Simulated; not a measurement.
# La3Br3Ga, PBE: a self-consistent calculation at fixed positions

Program: an electronic-structure code (development build), plane waves with its own PAW datasets. The cell is a slab in vacuum. It was generated, and needn't be a real material.

## Input

Lengths are in Å, energies in eV and positions fractional. Keys for the starting density, mixing and convergence are left out.

```yaml
crystal:
  lattice:
    - [5.991324, 0.0, 0.0]
    - [-0.037748, 6.121071, 0.0]
    - [0.0, 0.0, 20.39028994]
  atoms:
    - { symbol: La, position: [0.490671, 0.482638, 0.42968087] }
    - { symbol: La, position: [0.020445, 0.516681, 0.57357999] }
    - { symbol: La, position: [0.491936, 0.96154, 0.57344068] }
    - { symbol: Br, position: [0.50347, 0.01805, 0.41686509] }
    - { symbol: Br, position: [0.980707, 0.477891, 0.42293655] }
    - { symbol: Br, position: [0.008529, 0.990451, 0.58313491] }
    - { symbol: Ga, position: [0.476021, 0.480838, 0.56863808] }
kpoints:
  mp_grid: { grid: [3, 3, 1], shift: [0.0, 0.0, 0.0] }
magnetization:
  spin_polarized: false
scf:
  occupations: { method: fermi_dirac }
  lower_state_search: "off"
hamiltonian:
  pseudopotentials: { kind: paw }
  xc: pbe
efield:
  axis: 3
  dipole_correction: true
basis:
  ecutwfc: 420
```

## Result

- Free energy: -30890.4538 eV per cell, -4412.9220 eV per atom (its zero depends on the PAW datasets)
- Energy extrapolated to zero smearing: -30890.4145 eV per cell
- Valence electrons: 67
- k-points at the start of the run: 5
- Spin: not polarised

Electrons near each atom are the smooth valence density's integral over a sphere (radii in Å: La 1.40, Br 1.40, Ga 1.40). The spheres may overlap, only waves up to 11 Å⁻¹ are summed, and the values aren't ionic charges.

| Atom | Electrons |
|---|---|
| La 1 | 8.23 |
| La 2 | 8.25 |
| La 3 | 8.21 |
| Br 4 | 6.11 |
| Br 5 | 6.13 |
| Br 6 | 6.17 |
| Ga 7 | 12.17 |

Long-wave Fourier components of the smooth valence density, as its integral over the cell times exp(-iG·r), in electrons:

| h k l | d, Å | Re | Im |
|---|---|---|---|
| 0 0 1 | 20.390 | -58.6 | 7.16 |
| 0 0 2 | 10.195 | 36.7 | -12.3 |
| 0 0 3 | 6.797 | -9.62 | 14.5 |
| 0 1 0 | 6.121 | -14.6 | -0.60 |
| 1 0 0 | 5.991 | -14.4 | -3.23 |
| 0 1 1 | 5.863 | 11.5 | 1.30 |
| 0 1 -1 | 5.863 | 15.3 | -0.21 |
| 1 0 1 | 5.748 | 14.8 | 4.11 |
| 1 0 -1 | 5.748 | 11.3 | 1.64 |
| 0 1 2 | 5.248 | -6.99 | -1.33 |
| 0 1 -2 | 5.248 | -13.1 | 0.57 |
| 1 0 2 | 5.165 | -12.2 | -3.50 |
| 1 0 -2 | 5.165 | -6.32 | -0.38 |
| 0 0 4 | 5.098 | -14.0 | -13.6 |

This state isn't known to be the ground state.
